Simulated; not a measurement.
# Zn2CuAs2O8, PBE: a self-consistent calculation at fixed positions

Program: an electronic-structure code (development build), plane waves with its own PAW datasets. The cell is disordered. It was generated, and needn't be a real material.

## Input

Lengths are in Å, energies in eV and positions fractional. Keys for the starting density, mixing and convergence are left out.

```yaml
crystal:
  lattice:
    - [4.787855, 0.055281, -0.18661]
    - [-0.507479, 6.9236, 0.426006]
    - [-0.21075, -0.344105, 5.404136]
  atoms:
    - { symbol: Zn, position: [0.70947, 0.132557, 0.826029] }
    - { symbol: Zn, position: [0.859113, 0.755293, 0.691995] }
    - { symbol: Cu, position: [0.191264, 0.732404, 0.259724] }
    - { symbol: As, position: [0.191271, 0.340764, 0.060666] }
    - { symbol: As, position: [0.04494, 0.391886, 0.550269] }
    - { symbol: O, position: [0.443546, 0.552147, 0.786055] }
    - { symbol: O, position: [0.433673, 0.054987, 0.179523] }
    - { symbol: O, position: [0.515638, 0.486082, 0.434299] }
    - { symbol: O, position: [0.420517, 0.833689, 0.871429] }
    - { symbol: O, position: [0.691038, 0.296717, 0.221448] }
    - { symbol: O, position: [0.692178, 0.821314, 0.177413] }
    - { symbol: O, position: [0.768039, 0.549832, 0.048078] }
    - { symbol: O, position: [0.797408, 0.052741, 0.400344] }
kpoints:
  mp_grid: { grid: [4, 3, 4], shift: [0.5, 0.0, 0.5] }
magnetization:
  spin_polarized: false
scf:
  occupations: { method: methfessel_paxton, width: 0.0388 }
  lower_state_search: "off"
hamiltonian:
  pseudopotentials: { kind: paw }
  xc: pbe
basis:
  ecutwfc: 420
```

## Result

- Free energy: -27483.7615 eV per cell, -2114.1355 eV per atom (its zero depends on the PAW datasets)
- Energy extrapolated to zero smearing: -27483.7613 eV per cell
- Valence electrons: 121
- k-points at the start of the run: 24
- Spin: not polarised

Electrons near each atom are the smooth valence density's integral over a sphere (radii in Å: Zn 1.40, Cu 1.40, As 1.40, O 0.95). The spheres may overlap, only waves up to 11 Å⁻¹ are summed, and the values aren't ionic charges.

| Atom | Electrons |
|---|---|
| Zn 1 | 10.78 |
| Zn 2 | 10.71 |
| Cu 3 | 17.88 |
| As 4 | 13.52 |
| As 5 | 13.56 |
| O 6 | 5.29 |
| O 7 | 5.28 |
| O 8 | 5.31 |
| O 9 | 5.27 |
| O 10 | 5.29 |
| O 11 | 5.21 |
| O 12 | 5.28 |
| O 13 | 5.27 |

Long-wave Fourier components of the smooth valence density, as its integral over the cell times exp(-iG·r), in electrons:

| h k l | d, Å | Re | Im |
|---|---|---|---|
| 0 1 0 | 6.941 | -14.2 | 4.54 |
| 0 0 1 | 5.402 | 6.12 | -11.9 |
| 1 0 0 | 4.767 | 4.98 | 1.03 |
| 0 1 -1 | 4.272 | 0.99 | -3.18 |
| 0 1 1 | 4.254 | 9.78 | -2.50 |
| 1 -1 0 | 4.053 | -15.0 | 15.4 |
| 1 1 0 | 3.817 | -3.72 | 14.1 |
| 1 0 -1 | 3.723 | 4.73 | -4.18 |
| 0 2 0 | 3.470 | -16.5 | 8.18 |
| 1 0 1 | 3.443 | -30.0 | -3.50 |
| 1 -1 -1 | 3.347 | 8.79 | -13.9 |
| 1 1 -1 | 3.218 | -8.50 | 5.81 |
| 1 -1 1 | 3.146 | -7.60 | 10.4 |
| 1 1 1 | 3.026 | -5.07 | -12.1 |

This state isn't known to be the ground state.
